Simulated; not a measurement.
# La2Sb2B2, PBE0: a self-consistent calculation at fixed positions

Program: an electronic-structure code (development build), plane waves with its own PAW datasets. The cell is a known structure type with other elements put in, at an estimated volume, with no exact symmetry. It was generated, and needn't be a real material.

## Input

Lengths are in Å, energies in eV and positions fractional. Keys for the starting density, mixing and convergence are left out.

```yaml
crystal:
  lattice:
    - [3.84410026, 0.02431863, -0.03823809]
    - [0.02431863, 3.98138599, 0.04157975]
    - [-0.07793996, 0.08475201, 7.91285553]
  atoms:
    - { symbol: La, position: [0.014178, 0.490831, 0.287042] }
    - { symbol: La, position: [0.474428, 0.013719, 0.705854] }
    - { symbol: Sb, position: [0.968468, 0.990811, 0.002818] }
    - { symbol: Sb, position: [0.550175, 0.501932, 0.988413] }
    - { symbol: B, position: [0.005436, 0.499181, 0.656104] }
    - { symbol: B, position: [0.493465, 0.956716, 0.357631] }
kpoints:
  mp_grid: { grid: [3, 3, 2], shift: [0, 0, 0] }
magnetization:
  spin_polarized: false
scf:
  occupations: { method: fermi_dirac }
hamiltonian:
  pseudopotentials: { kind: paw }
  xc: pbe0
basis:
  ecutwfc: 420
```

## Result

The hybrid ran on the mesh above. Its free energy and density were then corrected to a 5×5×3 mesh, by adding the change that a PBE run showed between the two meshes.

- Free energy: -25790.0629 eV per cell, -4298.3438 eV per atom (its zero depends on the PAW datasets)
- Valence electrons: 58
- k-points at the start of the run: 10
- Spin: not polarised

Electrons near each atom are the smooth valence density's integral over a sphere (radii in Å: La 1.40, Sb 1.40, B 1.15). The spheres may overlap, only waves up to 11 Å⁻¹ are summed, and the values aren't ionic charges.

| Atom | Electrons |
|---|---|
| La 1 | 8.40 |
| La 2 | 8.43 |
| Sb 3 | 13.59 |
| Sb 4 | 13.59 |
| B 5 | 2.32 |
| B 6 | 2.31 |

Long-wave Fourier components of the smooth valence density, as its integral over the cell times exp(-iG·r), in electrons:

| h k l | d, Å | Re | Im |
|---|---|---|---|
| 0 0 1 | 7.910 | 19.4 | 0.80 |
| 0 1 0 | 3.981 | -0.08 | 0.42 |
| 0 0 2 | 3.955 | 9.82 | 0.79 |
| 1 0 0 | 3.843 | 0.34 | 3.80 |
| 0 1 1 | 3.587 | 0.22 | 7.21 |
| 0 1 -1 | 3.526 | -0.80 | -5.80 |
| 1 0 -1 | 3.484 | 0.49 | 13.4 |
| 1 0 1 | 3.430 | 0.79 | -2.39 |
| 0 1 2 | 2.836 | 0.05 | -1.80 |
| 1 0 -2 | 2.784 | 0.41 | 5.29 |
| 1 1 0 | 2.783 | 7.09 | -1.04 |
| 0 1 -2 | 2.776 | 0.79 | 3.59 |
| 1 -1 0 | 2.747 | 7.46 | -1.33 |
| 1 0 2 | 2.729 | -0.46 | 4.50 |

This state isn't known to be the ground state.
